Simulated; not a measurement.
# Cl6Ir2, a composed functional: a self-consistent calculation at fixed positions

Program: an electronic-structure code (development build), plane waves with its own PAW datasets. The cell is a known structure type with other elements put in, at an estimated volume. It was generated, and needn't be a real material.

## Input

Lengths are in Å, energies in eV and positions fractional. Keys for the starting density, mixing and convergence are left out.

```yaml
crystal:
  lattice:
    - [2.85829806, -2.04483462, -5.16952183]
    - [0.0, 3.51441934, -5.16952183]
    - [3.97709752, 2.04483462, 5.16952183]
  atoms:
    - { symbol: Cl, position: [0.917, 0.583, 0.75] }
    - { symbol: Cl, position: [0.25, 0.917, 0.75] }
    - { symbol: Cl, position: [0.583, 0.25, 0.75] }
    - { symbol: Cl, position: [0.083, 0.417, 0.25] }
    - { symbol: Cl, position: [0.75, 0.083, 0.25] }
    - { symbol: Cl, position: [0.417, 0.75, 0.25] }
    - { symbol: Ir, position: [0.0, 0.0, 0.0] }
    - { symbol: Ir, position: [0.5, 0.5, 0.5] }
kpoints:
  mp_grid: { grid: [4, 4, 3], shift: [0.5, 0.5, 0.5] }
magnetization:
  spin_polarized: false
scf:
  occupations: { method: cold, width: 0.0452 }
  lower_state_search: "off"
hamiltonian:
  pseudopotentials: { kind: paw }
  xc: { exchange: { slater: 0.48, pbe: 0.52 }, correlation: pbe }
basis:
  ecutwfc: 420
```

## Result

- Free energy: -29846.5716 eV per cell, -3730.8215 eV per atom (its zero depends on the PAW datasets)
- Energy extrapolated to zero smearing: -29846.5716 eV per cell
- Valence electrons: 76
- k-points at the start of the run: 16
- Spin: not polarised

Electrons near each atom are the smooth valence density's integral over a sphere (radii in Å: Cl 1.28, Ir 1.40). The spheres may overlap, only waves up to 11 Å⁻¹ are summed, and the values aren't ionic charges.

| Atom | Electrons |
|---|---|
| Cl 1 | 6.08 |
| Cl 2 | 6.08 |
| Cl 3 | 6.08 |
| Cl 4 | 6.08 |
| Cl 5 | 6.08 |
| Cl 6 | 6.08 |
| Ir 7 | 15.51 |
| Ir 8 | 15.51 |

Long-wave Fourier components of the smooth valence density, as its integral over the cell times exp(-iG·r), in electrons:

| h k l | d, Å | Re | Im |
|---|---|---|---|
| 0 1 -1 | 4.597 | 26.2 | 0.00 |
| 1 0 -1 | 4.597 | 26.2 | 0.00 |
| 1 1 0 | 4.597 | 26.2 | 0.00 |
| 1 1 -2 | 3.393 | 21.7 | 0.00 |
| 0 1 1 | 3.393 | 21.7 | 0.00 |
| 1 0 1 | 3.393 | 21.7 | 0.00 |
| 2 1 -1 | 3.126 | 9.58 | 0.00 |
| 1 2 -1 | 3.126 | 9.58 | 0.00 |
| 1 -1 0 | 3.126 | 9.58 | 0.00 |
| 0 0 2 | 2.902 | -0.31 | 0.00 |
| 2 1 0 | 2.752 | -15.5 | 0.00 |
| 1 2 0 | 2.752 | 15.5 | 0.00 |
| 1 2 -2 | 2.752 | -15.5 | 0.00 |
| 1 -1 1 | 2.752 | 15.5 | 0.00 |

This state isn't known to be the ground state.
